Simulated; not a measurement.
# Au2Si2Sr, PBE with spin-orbit coupling: a self-consistent calculation at fixed positions

Program: an electronic-structure code (development build), plane waves with its own PAW datasets. The cell is a known structure type with other elements put in, then strained and with its atoms displaced. It was generated, and needn't be a real material.

## Input

Lengths are in Å, energies in eV and positions fractional. Keys for the starting density, mixing and convergence are left out.

```yaml
crystal:
  lattice:
    - [-0.009832, 4.246583, 0.020564]
    - [4.136402, -0.009832, 0.113518]
    - [1.92851, 2.093961, -4.886895]
  atoms:
    - { symbol: Au, position: [0.748519, 0.306872, 0.51953] }
    - { symbol: Au, position: [0.226363, 0.734567, 0.528953] }
    - { symbol: Si, position: [0.414905, 0.402446, 0.199327] }
    - { symbol: Si, position: [0.585475, 0.637618, 0.772694] }
    - { symbol: Sr, position: [0.980536, 0.996093, 0.0065] }
kpoints:
  mp_grid: { grid: [5, 5, 4], shift: [0.5, 0.0, 0.0] }
magnetization:
  noncollinear: true
  spin_orbit: true
scf:
  occupations: { method: fermi_dirac }
hamiltonian:
  pseudopotentials: { kind: paw_fr }
  xc: pbe
basis:
  ecutwfc: 420
```

## Result

- Free energy: -31191.1135 eV per cell, -6238.2227 eV per atom (its zero depends on the PAW datasets)
- Energy extrapolated to zero smearing: -31191.0970 eV per cell
- Valence electrons: 56
- k-points at the start of the run: 51
- Spin: spinor wavefunctions, with every site's spin moment under 0.01 μB

Electrons near each atom are the smooth valence density's integral over a sphere (radii in Å: Au 1.40, Si 1.40, Sr 1.40). The spheres may overlap, only waves up to 11 Å⁻¹ are summed, and the values aren't ionic charges.

| Atom | Electrons |
|---|---|
| Au 1 | 18.19 |
| Au 2 | 18.15 |
| Si 3 | 3.68 |
| Si 4 | 4.21 |
| Sr 5 | 8.23 |

Long-wave Fourier components of the smooth valence density, as its integral over the cell times exp(-iG·r), in electrons:

| h k l | d, Å | Re | Im |
|---|---|---|---|
| 0 0 1 | 4.948 | -22.6 | 4.60 |
| 1 0 0 | 3.917 | 4.69 | 0.90 |
| 0 1 0 | 3.889 | -3.02 | 1.33 |
| 1 0 1 | 3.888 | 2.29 | 0.36 |
| 0 1 1 | 3.741 | 8.10 | -1.49 |
| 1 -1 0 | 2.969 | -15.8 | -4.07 |
| 1 1 1 | 2.954 | -15.2 | 4.94 |
| 0 1 -1 | 2.650 | 9.75 | 0.27 |
| 1 0 -1 | 2.618 | 2.15 | 0.14 |
| 1 0 2 | 2.593 | 4.58 | 0.20 |
| 1 1 0 | 2.589 | 23.4 | -0.52 |
| 1 -1 1 | 2.583 | 23.5 | 1.37 |
| 0 1 2 | 2.512 | 0.94 | 1.19 |
| 1 -1 -1 | 2.510 | 22.1 | 7.35 |

This state isn't known to be the ground state.
